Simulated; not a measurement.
# BaVO3, r2SCANh: a self-consistent calculation at fixed positions

Program: an electronic-structure code (development build), plane waves with its own PAW datasets. The cell is a known structure type with other elements put in, at an estimated volume. It was generated, and needn't be a real material.

## Input

Lengths are in Å, energies in eV and positions fractional. Keys for the starting density, mixing and convergence are left out.

```yaml
crystal:
  lattice:
    - [3.965576, 0.0, 0.0]
    - [0.0, 3.965576, 0.0]
    - [0.0, 0.0, 3.982529]
  atoms:
    - { symbol: Ba, position: [0.0, 0.0, 0.0], spin: 0.0 }
    - { symbol: V, position: [0.5, 0.5, 0.482], spin: 2.0 }
    - { symbol: O, position: [0.5, 0.5, 0.016], spin: 0.0 }
    - { symbol: O, position: [0.5, 0.0, 0.515], spin: 0.0 }
    - { symbol: O, position: [0.0, 0.5, 0.515], spin: 0.0 }
kpoints:
  mp_grid: { grid: [3, 3, 3], shift: [0, 0, 0] }
magnetization:
  spin_polarized: true
scf:
  occupations: { method: fermi_dirac }
hamiltonian:
  pseudopotentials: { kind: paw }
  xc: r2scanh
basis:
  ecutwfc: 500
```

## Result

The hybrid ran on the mesh above. Its free energy and density were then corrected to a 5×5×5 mesh, by adding the change that an r2SCAN run showed between the two meshes.

- Free energy: -10592.8632 eV per cell, -2118.5726 eV per atom (its zero depends on the PAW datasets)
- Valence electrons: 41
- Spin: collinear
- Total spin moment of the cell: about 1.0 μB

Electrons near each atom are the smooth valence density's integral over a sphere (radii in Å: Ba 1.40, V 1.40, O 0.95). The spheres may overlap, only waves up to 11 Å⁻¹ are summed, and the values aren't ionic charges. The spin moments are the program's own, from other spheres that don't overlap.

| Atom | Electrons | Spin moment, μB |
|---|---|---|
| Ba 1 | 7.44 | 0.00 |
| V 2 | 12.93 | 0.83 |
| O 3 | 5.75 | -0.06 |
| O 4 | 5.74 | 0.00 |
| O 5 | 5.73 | -0.04 |

Long-wave Fourier components of the smooth valence density, as the integral over the cell of the density times exp(-iG·r), in electrons:

| h k l | d, Å | Re | Im |
|---|---|---|---|
| 0 0 1 | 3.982 | -9.49 | -0.65 |
| 0 1 0 | 3.966 | -9.51 | 0.00 |
| 1 0 0 | 3.966 | -9.55 | 0.00 |
| 0 1 1 | 2.810 | 6.38 | 1.34 |
| 0 1 -1 | 2.810 | 6.38 | -1.34 |
| 1 0 1 | 2.810 | 6.45 | 1.34 |
| 1 0 -1 | 2.810 | 6.34 | -1.34 |
| 1 1 0 | 2.804 | 6.38 | 0.00 |
| 1 -1 0 | 2.804 | 6.38 | 0.00 |
| 1 1 1 | 2.293 | 6.03 | -1.81 |
| 1 1 -1 | 2.293 | 6.07 | 1.81 |
| 1 -1 1 | 2.293 | 6.03 | -1.81 |
| 1 -1 -1 | 2.293 | 6.07 | 1.81 |
| 0 0 2 | 1.991 | 15.3 | -0.50 |

This state isn't known to be the ground state. The atoms' spin moments are those before the correction to the finer mesh. A hybrid can settle in a wrong state on a partly filled d or f shell, so these values are doubtful.
